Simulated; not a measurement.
# Tb2O4, PBE: a self-consistent calculation at fixed positions

Program: an electronic-structure code (development build), plane waves with its own PAW datasets. The cell is a known structure type with other elements put in, at an estimated volume. It was generated, and needn't be a real material.

## Input

Lengths are in Å, energies in eV and positions fractional. Keys for the starting density, mixing and convergence are left out.

```yaml
crystal:
  lattice:
    - [2.60531714, 2.60531714, 0.0]
    - [-2.60531714, 2.60531714, 0.0]
    - [0.0, 0.0, 5.21063428]
  atoms:
    - { symbol: Tb, position: [0.0, 0.0, 0.0], spin: 7.0 }
    - { symbol: Tb, position: [0.5, 0.5, 0.5], spin: -7.0 }
    - { symbol: O, position: [0.5, 0.0, 0.25] }
    - { symbol: O, position: [0.0, 0.5, 0.75] }
    - { symbol: O, position: [0.5, 0.0, 0.75] }
    - { symbol: O, position: [0.0, 0.5, 0.25] }
kpoints:
  mp_grid: { grid: [5, 5, 4], shift: [0.0, 0.0, 0.0] }
magnetization:
  spin_polarized: true
scf:
  occupations: { method: fermi_dirac, width: 0.0232 }
hamiltonian:
  pseudopotentials: { kind: paw }
  xc: pbe
basis:
  ecutwfc: 420
```

## Result

- Free energy: -22165.4035 eV per cell, -3694.2339 eV per atom (its zero depends on the PAW datasets)
- Energy extrapolated to zero smearing: -22165.4035 eV per cell
- Valence electrons: 62
- k-points at the start of the run: 18
- Spin: collinear
- Total spin moment of the cell: about 0.0 μB

Electrons near each atom are the smooth valence density's integral over a sphere (radii in Å: Tb 1.40, O 0.95). The spheres may overlap, only waves up to 11 Å⁻¹ are summed, and the values aren't ionic charges. The spin moments are the program's own, from other spheres that don't overlap.

| Atom | Electrons | Spin moment, μB |
|---|---|---|
| Tb 1 | 16.99 | 6.23 |
| Tb 2 | 16.99 | -6.23 |
| O 3 | 5.72 | 0.00 |
| O 4 | 5.72 | 0.00 |
| O 5 | 5.72 | 0.00 |
| O 6 | 5.72 | 0.00 |

Long-wave Fourier components of the smooth valence density, as its integral over the cell times exp(-iG·r), in electrons:

| h k l | d, Å | Re | Im |
|---|---|---|---|
| 0 1 1 | 3.008 | 23.0 | 0.00 |
| 0 1 -1 | 3.008 | 23.0 | 0.00 |
| 1 0 1 | 3.008 | 23.0 | 0.00 |
| 1 0 -1 | 3.008 | 23.0 | 0.00 |
| 0 0 2 | 2.605 | 3.88 | 0.00 |
| 1 1 0 | 2.605 | 3.89 | 0.00 |
| 1 -1 0 | 2.605 | 3.89 | 0.00 |
| 0 2 0 | 1.842 | 24.0 | 0.00 |
| 1 1 2 | 1.842 | 24.0 | 0.00 |
| 1 1 -2 | 1.842 | 24.0 | 0.00 |
| 1 -1 2 | 1.842 | 24.0 | 0.00 |
| 1 -1 -2 | 1.842 | 24.0 | 0.00 |
| 2 0 0 | 1.842 | 24.0 | 0.00 |
| 0 1 3 | 1.571 | 9.93 | 0.00 |

This state isn't known to be the ground state. An open f shell has many self-consistent states, and a run often ends in a higher one.
